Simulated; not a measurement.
# YSe, r2SCAN: a self-consistent calculation at fixed positions

Program: an electronic-structure code (development build), plane waves with its own PAW datasets. The cell is a known structure type with other elements put in, then strained and with its atoms displaced. It was generated, and needn't be a real material.

## Input

Lengths are in Å, energies in eV and positions fractional. Keys for the starting density, mixing and convergence are left out.

```yaml
crystal:
  lattice:
    - [-0.028441, 3.096146, 3.025946]
    - [3.104437, -0.020933, 3.018437]
    - [3.089514, 3.073716, -0.00601]
  atoms:
    - { symbol: "Y", position: [0.043375, 0.898592, 0.977367] }
    - { symbol: Se, position: [0.49624, 0.46724, 0.542146] }
kpoints:
  mp_grid: { grid: [5, 5, 5], shift: [0.0, 0.0, 0.0] }
magnetization:
  spin_polarized: false
scf:
  occupations: { method: gaussian, width: 0.296 }
  lower_state_search: "off"
hamiltonian:
  pseudopotentials: { kind: paw }
  xc: r2scan
basis:
  ecutwfc: 500
```

## Result

- Free energy: -9341.2729 eV per cell, -4670.6365 eV per atom (its zero depends on the PAW datasets)
- Energy extrapolated to zero smearing: -9341.2483 eV per cell
- Valence electrons: 27
- k-points at the start of the run: 63
- Spin: not polarised

Electrons near each atom are the smooth valence density's integral over a sphere (radii in Å: Y 1.40, Se 1.40). The spheres may overlap, only waves up to 11 Å⁻¹ are summed, and the values aren't ionic charges.

| Atom | Electrons |
|---|---|
| Y 1 | 8.78 |
| Se 2 | 15.13 |

Long-wave Fourier components of the smooth valence density, as its integral over the cell times exp(-iG·r), in electrons:

| h k l | d, Å | Re | Im |
|---|---|---|---|
| 1 0 0 | 3.575 | -6.15 | -1.99 |
| 0 1 0 | 3.563 | -6.89 | 1.25 |
| 0 0 1 | 3.541 | -5.55 | 4.07 |
| 1 1 1 | 3.531 | -6.68 | 3.46 |
| 0 1 1 | 3.111 | 15.0 | 3.15 |
| 1 0 1 | 3.095 | 16.2 | -3.36 |
| 1 1 0 | 3.025 | 15.6 | 4.37 |
| 1 -1 0 | 2.210 | 10.5 | -4.24 |
| 1 1 2 | 2.179 | 10.7 | -0.47 |
| 1 0 -1 | 2.174 | 11.1 | 1.06 |
| 1 2 1 | 2.164 | 9.62 | 4.42 |
| 2 1 1 | 2.164 | 11.6 | 0.67 |
| 0 1 -1 | 2.163 | 10.4 | 5.38 |
| 1 -1 -1 | 1.880 | -5.89 | -2.74 |

This state isn't known to be the ground state.
